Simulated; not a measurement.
# Cd6Cs2Te, r2SCAN: a self-consistent calculation at fixed positions

Program: an electronic-structure code (development build), plane waves with its own PAW datasets. The cell is a known structure type with other elements put in, at an estimated volume. It was generated, and needn't be a real material.

## Input

Lengths are in Å, energies in eV and positions fractional. Keys for the starting density, mixing and convergence are left out.

```yaml
crystal:
  lattice:
    - [0.0, 5.195332, 5.195332]
    - [5.195332, 0.0, 5.195332]
    - [5.195332, 5.195332, 0.0]
  atoms:
    - { symbol: Cd, position: [0.75, 0.25, 0.25] }
    - { symbol: Cd, position: [0.25, 0.75, 0.25] }
    - { symbol: Cd, position: [0.25, 0.75, 0.75] }
    - { symbol: Cd, position: [0.75, 0.25, 0.75] }
    - { symbol: Cd, position: [0.25, 0.25, 0.75] }
    - { symbol: Cd, position: [0.75, 0.75, 0.25] }
    - { symbol: Cs, position: [0.25, 0.25, 0.25] }
    - { symbol: Cs, position: [0.75, 0.75, 0.75] }
    - { symbol: Te, position: [0.0, 0.0, 0.0] }
kpoints:
  mp_grid: { grid: [3, 3, 3], shift: [0.0, 0.0, 0.0] }
magnetization:
  spin_polarized: false
scf:
  occupations: { method: cold, width: 0.2158 }
  lower_state_search: "off"
hamiltonian:
  pseudopotentials: { kind: paw }
  xc: r2scan
basis:
  ecutwfc: 500
```

## Result

- Free energy: -67971.3171 eV per cell, -7552.3686 eV per atom (its zero depends on the PAW datasets)
- Energy extrapolated to zero smearing: -67971.3237 eV per cell
- Valence electrons: 154
- k-points at the start of the run: 4
- Spin: not polarised

Electrons near each atom are the smooth valence density's integral over a sphere (radii in Å: Cd 1.40, Cs 1.40, Te 1.40). The spheres may overlap, only waves up to 11 Å⁻¹ are summed, and the values aren't ionic charges.

| Atom | Electrons |
|---|---|
| Cd 1 | 18.76 |
| Cd 2 | 18.76 |
| Cd 3 | 18.76 |
| Cd 4 | 18.76 |
| Cd 5 | 18.76 |
| Cd 6 | 18.76 |
| Cs 7 | 6.71 |
| Cs 8 | 6.71 |
| Te 9 | 14.53 |

Long-wave Fourier components of the smooth valence density, as its integral over the cell times exp(-iG·r), in electrons:

| h k l | d, Å | Re | Im |
|---|---|---|---|
| 0 0 1 | 5.999 | 13.5 | 0.00 |
| 0 1 0 | 5.999 | 13.5 | 0.00 |
| 1 0 0 | 5.999 | 13.5 | 0.00 |
| 1 1 1 | 5.999 | 13.5 | 0.00 |
| 0 1 1 | 5.195 | 35.7 | 0.00 |
| 1 0 1 | 5.195 | 35.7 | 0.00 |
| 1 1 0 | 5.195 | 35.7 | 0.00 |
| 0 1 -1 | 3.674 | -10.9 | 0.00 |
| 1 0 -1 | 3.674 | -10.9 | 0.00 |
| 1 1 2 | 3.674 | -10.9 | 0.00 |
| 1 -1 0 | 3.674 | -10.9 | 0.00 |
| 1 2 1 | 3.674 | -10.9 | 0.00 |
| 2 1 1 | 3.674 | -10.9 | 0.00 |
| 0 1 2 | 3.133 | 9.78 | 0.00 |

This state isn't known to be the ground state.
